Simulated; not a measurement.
# Sn3Rh3Tm3, BLYP: a self-consistent calculation at fixed positions

Program: an electronic-structure code (development build), plane waves with its own PAW datasets. The cell is strained, with displaced atoms. It was generated, and needn't be a real material.

## Input

Lengths are in Å, energies in eV and positions fractional. Keys for the starting density, mixing and convergence are left out.

```yaml
crystal:
  lattice:
    - [3.885406, 6.652077, -0.006984]
    - [-4.023783, 6.73197, -0.24521]
    - [0.116632, -0.071286, 3.715919]
  atoms:
    - { symbol: Sn, position: [0.728028, 0.243918, 0.437121] }
    - { symbol: Sn, position: [0.255436, 0.9993, 0.442111] }
    - { symbol: Sn, position: [0.977776, 0.743374, 0.586878] }
    - { symbol: Rh, position: [0.327087, 0.341605, 0.482985] }
    - { symbol: Rh, position: [0.644791, 0.669379, 0.457449] }
    - { symbol: Tm, position: [0.401505, 0.647774, 0.001836] }
    - { symbol: Tm, position: [0.584038, 0.049051, 0.966242] }
    - { symbol: Tm, position: [0.027209, 0.418882, 0.978734] }
    - { symbol: Rh, position: [0.027784, 0.95997, 0.023752] }
kpoints:
  mp_grid: { grid: [3, 3, 5], shift: [0.0, 0.0, 0.5] }
magnetization:
  spin_polarized: false
scf:
  occupations: { method: fermi_dirac }
  lower_state_search: "off"
hamiltonian:
  pseudopotentials: { kind: paw }
  xc: blyp
basis:
  ecutwfc: 420
```

## Result

- Free energy: -76180.1153 eV per cell, -8464.4573 eV per atom (its zero depends on the PAW datasets)
- Energy extrapolated to zero smearing: -76179.5277 eV per cell
- Valence electrons: 162
- k-points at the start of the run: 23
- Spin: not polarised

Electrons near each atom are the smooth valence density's integral over a sphere (radii in Å: Sn 1.40, Rh 1.40, Tm 1.40). The spheres may overlap, only waves up to 11 Å⁻¹ are summed, and the values aren't ionic charges.

| Atom | Electrons |
|---|---|
| Sn 1 | 12.35 |
| Sn 2 | 12.47 |
| Sn 3 | 12.49 |
| Rh 4 | 16.30 |
| Rh 5 | 16.25 |
| Tm 6 | 21.10 |
| Tm 7 | 21.02 |
| Tm 8 | 20.98 |
| Rh 9 | 16.55 |

Long-wave Fourier components of the smooth valence density, as its integral over the cell times exp(-iG·r), in electrons:

| h k l | d, Å | Re | Im |
|---|---|---|---|
| 0 1 0 | 6.856 | 0.47 | 4.68 |
| 1 0 0 | 6.745 | -5.93 | -7.72 |
| 1 1 0 | 6.688 | -2.53 | 4.61 |
| 1 -1 0 | 3.948 | -3.02 | 10.2 |
| 1 2 0 | 3.914 | 28.8 | 29.8 |
| 2 1 0 | 3.852 | -8.98 | -4.17 |
| 0 0 1 | 3.709 | 13.9 | -2.83 |
| 0 2 0 | 3.428 | 8.09 | -6.48 |
| 2 0 0 | 3.373 | 22.1 | -9.56 |
| 0 1 -1 | 3.365 | 9.55 | 5.27 |
| 2 2 0 | 3.344 | 13.4 | -15.3 |
| 1 0 1 | 3.297 | 5.28 | -0.56 |
| 1 1 -1 | 3.296 | 15.2 | 10.7 |
| 1 0 -1 | 3.205 | 6.89 | -10.7 |

This state isn't known to be the ground state.
